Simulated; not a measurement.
# Mg2N6C6Na2, r2SCAN: a self-consistent calculation at fixed positions

Program: an electronic-structure code (development build), plane waves with its own PAW datasets. The cell is a known structure type with other elements put in, at an estimated volume. It was generated, and needn't be a real material.

## Input

Lengths are in Å, energies in eV and positions fractional. Keys for the starting density, mixing and convergence are left out.

```yaml
crystal:
  lattice:
    - [6.670086, 0.0, 0.0]
    - [-3.335043, 5.77647, 0.0]
    - [-3.335043, 1.92549, 6.471392]
  atoms:
    - { symbol: Mg, position: [0.0, 0.0, 0.0] }
    - { symbol: Mg, position: [0.5, 0.5, 0.50001] }
    - { symbol: "N", position: [0.43674, 0.27566, 0.30972] }
    - { symbol: "N", position: [0.72434, 0.85136, 0.30972] }
    - { symbol: "N", position: [0.14864, 0.56326, 0.30972] }
    - { symbol: "N", position: [0.56326, 0.72434, 0.69028] }
    - { symbol: "N", position: [0.27566, 0.14864, 0.69028] }
    - { symbol: "N", position: [0.85136, 0.43674, 0.69028] }
    - { symbol: C, position: [0.2913, 0.1839, 0.1791] }
    - { symbol: C, position: [0.8161, 0.9283, 0.1791] }
    - { symbol: C, position: [0.0717, 0.7087, 0.1791] }
    - { symbol: C, position: [0.7087, 0.8161, 0.8209] }
    - { symbol: C, position: [0.1839, 0.0717, 0.8209] }
    - { symbol: C, position: [0.9283, 0.2913, 0.8209] }
    - { symbol: Na, position: [0.19424, 0.80576, 0.58272] }
    - { symbol: Na, position: [0.80576, 0.19424, 0.41728] }
kpoints:
  mp_grid: { grid: [3, 3, 3], shift: [0.0, 0.0, 0.0] }
magnetization:
  spin_polarized: false
scf:
  occupations: { method: gaussian, width: 0.023 }
  lower_state_search: "off"
hamiltonian:
  pseudopotentials: { kind: paw }
  xc: r2scan
basis:
  ecutwfc: 500
```

## Result

- Free energy: -10649.6658 eV per cell, -665.6041 eV per atom (its zero depends on the PAW datasets)
- Energy extrapolated to zero smearing: -10649.6658 eV per cell
- Valence electrons: 92
- k-points at the start of the run: 6
- Spin: not polarised

Electrons near each atom are the smooth valence density's integral over a sphere (radii in Å: Mg 1.40, N 1.02, C 1.06, Na 1.40). The spheres may overlap, only waves up to 11 Å⁻¹ are summed, and the values aren't ionic charges.

| Atom | Electrons |
|---|---|
| Mg 1 | 10.83 |
| Mg 2 | 8.92 |
| N 3 | 5.35 |
| N 4 | 5.35 |
| N 5 | 5.35 |
| N 6 | 5.35 |
| N 7 | 5.35 |
| N 8 | 5.35 |
| C 9 | 4.58 |
| C 10 | 4.58 |
| C 11 | 4.58 |
| C 12 | 4.58 |
| C 13 | 4.58 |
| C 14 | 4.58 |
| Na 15 | 8.21 |
| Na 16 | 8.21 |

Long-wave Fourier components of the smooth valence density, as its integral over the cell times exp(-iG·r), in electrons:

| h k l | d, Å | Re | Im |
|---|---|---|---|
| 0 0 1 | 6.471 | -14.9 | 0.00 |
| 0 1 0 | 5.537 | 8.36 | 0.00 |
| 1 0 0 | 5.537 | 8.36 | 0.00 |
| 1 -1 -1 | 5.537 | 8.36 | 0.00 |
| 0 1 1 | 4.964 | 14.3 | 0.00 |
| 1 0 -1 | 4.964 | 14.3 | 0.00 |
| 1 -1 0 | 4.964 | 14.3 | 0.00 |
| 0 1 -1 | 3.716 | 18.1 | 0.00 |
| 1 0 1 | 3.716 | 18.1 | 0.00 |
| 1 -1 -2 | 3.716 | 18.1 | 0.00 |
| 1 1 0 | 3.335 | 14.6 | 0.00 |
| 1 -2 -1 | 3.335 | 14.6 | 0.00 |
| 2 -1 -1 | 3.335 | 14.6 | 0.00 |
| 0 0 2 | 3.236 | -2.97 | 0.00 |

This state isn't known to be the ground state.
